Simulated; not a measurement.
# CdCo3Te, a composed functional +U: a self-consistent calculation at fixed positions

Program: an electronic-structure code (development build), plane waves with its own PAW datasets. The cell is a known structure type with other elements put in, then strained and with its atoms displaced. It was generated, and needn't be a real material.

## Input

Lengths are in Å, energies in eV and positions fractional. Keys for the starting density, mixing and convergence are left out.

```yaml
crystal:
  lattice:
    - [4.386755, 0.034268, -0.036539]
    - [0.034268, 4.28635, -0.063316]
    - [-0.036539, -0.063316, 4.397866]
  atoms:
    - { symbol: Cd, position: [0.038214, 0.989665, 0.024023] }
    - { symbol: Co, position: [0.01966, 0.504305, 0.526409] }
    - { symbol: Co, position: [0.463305, 0.974817, 0.486055] }
    - { symbol: Co, position: [0.445902, 0.499025, 0.013267] }
    - { symbol: Te, position: [0.511072, 0.489772, 0.511013] }
kpoints:
  mp_grid: { grid: [4, 4, 4], shift: [0.0, 0.0, 0.0] }
magnetization:
  spin_polarized: false
scf:
  occupations: { method: cold, width: 0.0337 }
  lower_state_search: "off"
hamiltonian:
  pseudopotentials: { kind: paw }
  xc: { exchange: rpbe, correlation: none }
  hubbard:
    projectors: all-electron-ortho-atomic
    sites: [{ species: Co, l: d, u_eff: 4.9 }]
basis:
  ecutwfc: 420
```

## Result

- Free energy: -30376.5932 eV per cell, -6075.3186 eV per atom (its zero depends on the PAW datasets)
- Energy extrapolated to zero smearing: -30376.5934 eV per cell
- Valence electrons: 87
- k-points at the start of the run: 36
- Spin: not polarised

Electrons near each atom are the smooth valence density's integral over a sphere (radii in Å: Cd 1.40, Co 1.39, Te 1.40). The spheres may overlap, only waves up to 11 Å⁻¹ are summed, and the values aren't ionic charges.

| Atom | Electrons |
|---|---|
| Cd 1 | 18.63 |
| Co 2 | 17.12 |
| Co 3 | 17.29 |
| Co 4 | 17.10 |
| Te 5 | 15.35 |

Eigenvalues of the Hubbard occupation matrices (for one spin):

- Co 2 3d: 0.73 0.80 0.83 0.90 0.94
- Co 3 3d: 0.73 0.81 0.83 0.91 0.94
- Co 4 3d: 0.74 0.79 0.82 0.92 0.93

Long-wave Fourier components of the smooth valence density, as its integral over the cell times exp(-iG·r), in electrons:

| h k l | d, Å | Re | Im |
|---|---|---|---|
| 0 0 1 | 4.396 | -10.4 | -1.71 |
| 1 0 0 | 4.386 | -9.76 | -13.1 |
| 0 1 0 | 4.285 | -10.5 | 2.92 |
| 1 0 -1 | 3.131 | 11.5 | -5.29 |
| 0 1 -1 | 3.114 | 9.97 | 3.95 |
| 1 1 0 | 3.089 | 10.5 | -1.05 |
| 1 0 1 | 3.080 | 9.50 | -2.09 |
| 1 -1 0 | 3.042 | 8.82 | -0.81 |
| 0 1 1 | 3.025 | 10.2 | -5.80 |
| 1 1 -1 | 2.567 | 37.2 | 7.66 |
| 1 -1 1 | 2.512 | 36.3 | -1.94 |
| 1 -1 -1 | 2.490 | 36.9 | 3.90 |
| 1 1 1 | 2.490 | 35.2 | 1.49 |
| 0 0 2 | 2.198 | 47.0 | -7.32 |

A later search on this cell and these settings reached a lower state, so the state above isn't the ground state.
